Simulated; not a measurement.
# Sr2YO6Si, PBE: a self-consistent calculation at fixed positions

Program: an electronic-structure code (development build), plane waves with its own PAW datasets. The cell is a known structure type with other elements put in, at an estimated volume. It was generated, and needn't be a real material.

## Input

Lengths are in Å, energies in eV and positions fractional. Keys for the starting density, mixing and convergence are left out.

```yaml
crystal:
  lattice:
    - [0.0, 4.070247, 4.070247]
    - [4.070247, 0.0, 4.070247]
    - [4.070247, 4.070247, 0.0]
  atoms:
    - { symbol: Sr, position: [0.25, 0.25, 0.25] }
    - { symbol: Sr, position: [0.75, 0.75, 0.75] }
    - { symbol: "Y", position: [0.5, 0.5, 0.5] }
    - { symbol: O, position: [0.75, 0.25, 0.25] }
    - { symbol: O, position: [0.25, 0.75, 0.25] }
    - { symbol: O, position: [0.25, 0.75, 0.75] }
    - { symbol: O, position: [0.75, 0.25, 0.75] }
    - { symbol: O, position: [0.25, 0.25, 0.75] }
    - { symbol: O, position: [0.75, 0.75, 0.25] }
    - { symbol: Si, position: [0.0, 0.0, 0.0] }
kpoints:
  mp_grid: { grid: [4, 4, 4], shift: [0.0, 0.0, 0.0] }
magnetization:
  spin_polarized: false
scf:
  occupations: { method: cold, width: 0.2665 }
  lower_state_search: "off"
hamiltonian:
  pseudopotentials: { kind: paw }
  xc: pbe
basis:
  ecutwfc: 420
```

## Result

- Free energy: -14986.9467 eV per cell, -1498.6947 eV per atom (its zero depends on the PAW datasets)
- Energy extrapolated to zero smearing: -14986.9769 eV per cell
- Valence electrons: 71
- k-points at the start of the run: 8
- Spin: not polarised

Electrons near each atom are the smooth valence density's integral over a sphere (radii in Å: Sr 1.40, Y 1.40, O 0.95, Si 1.40). The spheres may overlap, only waves up to 11 Å⁻¹ are summed, and the values aren't ionic charges.

| Atom | Electrons |
|---|---|
| Sr 1 | 7.98 |
| Sr 2 | 7.98 |
| Y 3 | 10.04 |
| O 4 | 5.66 |
| O 5 | 5.66 |
| O 6 | 5.66 |
| O 7 | 5.66 |
| O 8 | 5.66 |
| O 9 | 5.66 |
| Si 10 | 3.68 |

Long-wave Fourier components of the smooth valence density, as its integral over the cell times exp(-iG·r), in electrons:

| h k l | d, Å | Re | Im |
|---|---|---|---|
| 0 0 1 | 4.700 | -5.69 | 0.00 |
| 0 1 0 | 4.700 | -5.69 | 0.00 |
| 1 0 0 | 4.700 | -5.69 | 0.00 |
| 1 1 1 | 4.700 | -5.69 | 0.00 |
| 0 1 1 | 4.070 | 6.89 | 0.00 |
| 1 0 1 | 4.070 | 6.89 | 0.00 |
| 1 1 0 | 4.070 | 6.89 | 0.00 |
| 0 1 -1 | 2.878 | 5.87 | 0.00 |
| 1 0 -1 | 2.878 | 5.87 | 0.00 |
| 1 1 2 | 2.878 | 5.87 | 0.00 |
| 1 -1 0 | 2.878 | 5.87 | 0.00 |
| 1 2 1 | 2.878 | 5.87 | 0.00 |
| 2 1 1 | 2.878 | 5.87 | 0.00 |
| 0 1 2 | 2.454 | -3.76 | 0.00 |

This state isn't known to be the ground state.
